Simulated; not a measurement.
# In5IrYb, PBE +U: a self-consistent calculation at fixed positions

Program: an electronic-structure code (development build), plane waves with its own PAW datasets. The cell is strained, with displaced atoms. It was generated, and needn't be a real material.

## Input

Lengths are in Å, energies in eV and positions fractional. Keys for the starting density, mixing and convergence are left out.

```yaml
crystal:
  lattice:
    - [4.555052, 0.017114, -0.166133]
    - [0.017114, 4.563428, 0.054626]
    - [-0.266199, 0.087529, 7.301939]
  atoms:
    - { symbol: In, position: [0.495236, 0.516013, 0.967072] }
    - { symbol: Ir, position: [0.037083, 0.019614, 0.488627] }
    - { symbol: In, position: [0.497989, 0.002912, 0.301967] }
    - { symbol: In, position: [0.991644, 0.516125, 0.270803] }
    - { symbol: In, position: [0.505414, 0.018446, 0.729551] }
    - { symbol: In, position: [0.988337, 0.507845, 0.689738] }
    - { symbol: Yb, position: [0.983458, 0.033041, 0.014657] }
kpoints:
  mp_grid: { grid: [4, 4, 3], shift: [0.0, 0.5, 0.5] }
magnetization:
  spin_polarized: true
scf:
  occupations: { method: fermi_dirac }
hamiltonian:
  pseudopotentials: { kind: paw }
  xc: pbe
  hubbard:
    projectors: all-electron-ortho-atomic
    sites: [{ species: Yb, l: f, u_eff: 6.91 }]
basis:
  ecutwfc: 420
```

## Result

- Free energy: -53720.2641 eV per cell, -7674.3234 eV per atom (its zero depends on the PAW datasets)
- Energy extrapolated to zero smearing: -53720.2124 eV per cell
- Valence electrons: 106
- k-points at the start of the run: 24
- Spin: collinear, with every site's spin moment under 0.01 μB

Electrons near each atom are the smooth valence density's integral over a sphere (radii in Å: In 1.40, Ir 1.40, Yb 1.40). The spheres may overlap, only waves up to 11 Å⁻¹ are summed, and the values aren't ionic charges.

| Atom | Electrons |
|---|---|
| In 1 | 11.61 |
| Ir 2 | 16.08 |
| In 3 | 11.62 |
| In 4 | 11.61 |
| In 5 | 11.62 |
| In 6 | 11.58 |
| Yb 7 | 22.31 |

Eigenvalues of the Hubbard occupation matrices (spin up; spin down):

- Yb 7 4f: 0.99 0.99 0.99 0.99 0.99 1.00 1.00; 0.99 0.99 0.99 0.99 0.99 1.00 1.00

Long-wave Fourier components of the smooth valence density, as the integral over the cell of the density times exp(-iG·r), in electrons:

| h k l | d, Å | Re | Im |
|---|---|---|---|
| 0 0 1 | 7.286 | 7.02 | -0.97 |
| 0 1 0 | 4.562 | 22.9 | -4.61 |
| 1 0 0 | 4.546 | 22.9 | 0.13 |
| 1 0 -1 | 3.990 | -2.37 | 9.86 |
| 0 1 1 | 3.910 | -1.66 | -5.13 |
| 0 1 -1 | 3.825 | -3.00 | 2.00 |
| 1 0 1 | 3.736 | -3.08 | -1.19 |
| 0 0 2 | 3.643 | 7.44 | 1.17 |
| 1 1 0 | 3.235 | 3.08 | -4.63 |
| 1 -1 0 | 3.206 | 2.98 | 2.05 |
| 1 -1 -1 | 3.012 | 20.0 | 8.29 |
| 1 1 -1 | 2.995 | 22.3 | 1.56 |
| 1 0 -2 | 2.950 | 18.0 | 8.68 |
| 1 1 1 | 2.919 | 20.3 | 0.66 |

This state isn't known to be the ground state.
